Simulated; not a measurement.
# Br6C2H2, PBE: a self-consistent calculation at fixed positions

Program: an electronic-structure code (development build), plane waves with its own PAW datasets. The cell is strained, with displaced atoms. It was generated, and needn't be a real material.

## Input

Lengths are in Å, energies in eV and positions fractional. Keys for the starting density, mixing and convergence are left out.

```yaml
crystal:
  lattice:
    - [3.278136, 5.441549, 0.158218]
    - [-3.216646, 5.406048, 0.050603]
    - [0.12399, 0.138908, 7.214388]
  atoms:
    - { symbol: Br, position: [0.685478, 0.942006, 0.999668] }
    - { symbol: Br, position: [0.051509, 0.635282, 0.498738] }
    - { symbol: Br, position: [0.360877, 0.686627, 0.001713] }
    - { symbol: Br, position: [0.310175, 0.048232, 0.496796] }
    - { symbol: Br, position: [0.93523, 0.361357, 0.995662] }
    - { symbol: Br, position: [0.64048, 0.303505, 0.50241] }
    - { symbol: C, position: [0.65952, 0.66962, 0.082736] }
    - { symbol: C, position: [0.339364, 0.331944, 0.583492] }
    - { symbol: H, position: [0.650811, 0.672623, 0.226012] }
    - { symbol: H, position: [0.333186, 0.336927, 0.728713] }
kpoints:
  mp_grid: { grid: [3, 3, 3], shift: [0.0, 0.0, 0.0] }
magnetization:
  spin_polarized: false
scf:
  occupations: { method: fermi_dirac }
  lower_state_search: "off"
hamiltonian:
  pseudopotentials: { kind: paw }
  xc: pbe
basis:
  ecutwfc: 420
```

## Result

- Free energy: -17231.8643 eV per cell, -1723.1864 eV per atom (its zero depends on the PAW datasets)
- Energy extrapolated to zero smearing: -17231.8643 eV per cell
- Valence electrons: 52
- k-points at the start of the run: 14
- Spin: not polarised

Electrons near each atom are the smooth valence density's integral over a sphere (radii in Å: Br 1.40, C 1.06, H 0.66). The spheres may overlap, only waves up to 11 Å⁻¹ are summed, and the values aren't ionic charges.

| Atom | Electrons |
|---|---|
| Br 1 | 6.22 |
| Br 2 | 6.07 |
| Br 3 | 6.14 |
| Br 4 | 6.11 |
| Br 5 | 6.11 |
| Br 6 | 6.20 |
| C 7 | 4.09 |
| C 8 | 4.01 |
| H 9 | 0.95 |
| H 10 | 0.93 |

Long-wave Fourier components of the smooth valence density, as its integral over the cell times exp(-iG·r), in electrons:

| h k l | d, Å | Re | Im |
|---|---|---|---|
| 0 0 1 | 7.207 | 0.03 | 0.05 |
| 1 0 0 | 5.595 | -5.35 | 0.31 |
| 0 1 0 | 5.545 | -4.76 | 0.17 |
| 1 1 0 | 5.421 | -4.45 | -0.26 |
| 1 0 1 | 4.527 | 3.13 | 9.53 |
| 0 1 -1 | 4.414 | -4.27 | 9.46 |
| 1 1 1 | 4.414 | -3.58 | -9.38 |
| 0 1 1 | 4.376 | 3.70 | 9.00 |
| 1 0 -1 | 4.319 | -3.72 | 8.91 |
| 1 1 -1 | 4.255 | 3.96 | -9.18 |
| 0 0 2 | 3.604 | 23.2 | -4.98 |
| 1 -1 0 | 3.246 | -3.21 | 0.08 |
| 2 1 0 | 3.171 | -1.99 | -0.14 |
| 1 2 0 | 3.144 | -2.75 | -0.62 |

This state isn't known to be the ground state.
